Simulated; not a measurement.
# Si2Os2Nd, PBE +U: a self-consistent calculation at fixed positions

Program: an electronic-structure code (development build), plane waves with its own PAW datasets. The cell is strained, with displaced atoms. It was generated, and needn't be a real material.

## Input

Lengths are in Å, energies in eV and positions fractional. Keys for the starting density, mixing and convergence are left out.

```yaml
crystal:
  lattice:
    - [5.3e-05, 4.07324, -0.045919]
    - [4.276231, 5.3e-05, -0.071228]
    - [2.222641, 2.091121, -5.095652]
  atoms:
    - { symbol: Si, position: [0.380398, 0.37393, 0.249458], spin: 0.0 }
    - { symbol: Si, position: [0.621385, 0.616475, 0.759448], spin: 0.0 }
    - { symbol: Os, position: [0.752492, 0.251825, 0.497529], spin: 2.0 }
    - { symbol: Os, position: [0.257495, 0.754225, 0.500218], spin: 2.0 }
    - { symbol: Nd, position: [0.004099, 0.008363, 0.000982], spin: 3.0 }
kpoints:
  mp_grid: { grid: [5, 5, 4], shift: [0.5, 0.0, 0.0] }
magnetization:
  spin_polarized: true
scf:
  occupations: { method: cold, width: 0.0269 }
hamiltonian:
  pseudopotentials: { kind: paw }
  xc: pbe
  hubbard:
    projectors: all-electron-ortho-atomic
    sites:
      - { species: Nd, l: f, u_eff: 7.48 }
      - { species: Os, l: d, u_eff: 0.55 }
basis:
  ecutwfc: 420
```

## Result

- Free energy: -31372.9627 eV per cell, -6274.5925 eV per atom (its zero depends on the PAW datasets)
- Energy extrapolated to zero smearing: -31372.9627 eV per cell
- Valence electrons: 54
- k-points at the start of the run: 51
- Spin: collinear
- Total spin moment of the cell: about 3.1 μB

Electrons near each atom are the smooth valence density's integral over a sphere (radii in Å: Si 1.40, Os 1.40, Nd 1.40). The spheres may overlap, only waves up to 11 Å⁻¹ are summed, and the values aren't ionic charges. The spin moments are the program's own, from other spheres that don't overlap.

| Atom | Electrons | Spin moment, μB |
|---|---|---|
| Si 1 | 4.00 | 0.00 |
| Si 2 | 3.91 | 0.00 |
| Os 3 | 15.03 | -0.03 |
| Os 4 | 15.03 | -0.03 |
| Nd 5 | 11.47 | 3.02 |

Long-wave Fourier components of the smooth valence density, as its integral over the cell times exp(-iG·r), in electrons:

| h k l | d, Å | Re | Im |
|---|---|---|---|
| 0 0 1 | 5.034 | -15.6 | -0.26 |
| 0 1 1 | 3.983 | 5.54 | -0.52 |
| 0 1 0 | 3.888 | 5.98 | -0.54 |
| 1 0 1 | 3.805 | 6.34 | -0.19 |
| 1 0 0 | 3.747 | 5.35 | -0.19 |
| 1 -1 0 | 2.949 | -9.50 | 0.31 |
| 1 1 1 | 2.948 | -9.49 | 0.24 |
| 0 1 2 | 2.684 | 6.99 | -0.39 |
| 1 0 2 | 2.619 | 5.75 | -0.25 |
| 0 1 -1 | 2.598 | 6.17 | -0.19 |
| 1 1 2 | 2.588 | 20.5 | -1.03 |
| 1 0 -1 | 2.562 | 6.07 | -0.09 |
| 1 -1 -1 | 2.553 | 20.1 | -0.12 |
| 1 -1 1 | 2.537 | 19.9 | 0.03 |

This state isn't known to be the ground state. An open f shell has many self-consistent states, and a run often ends in a higher one.
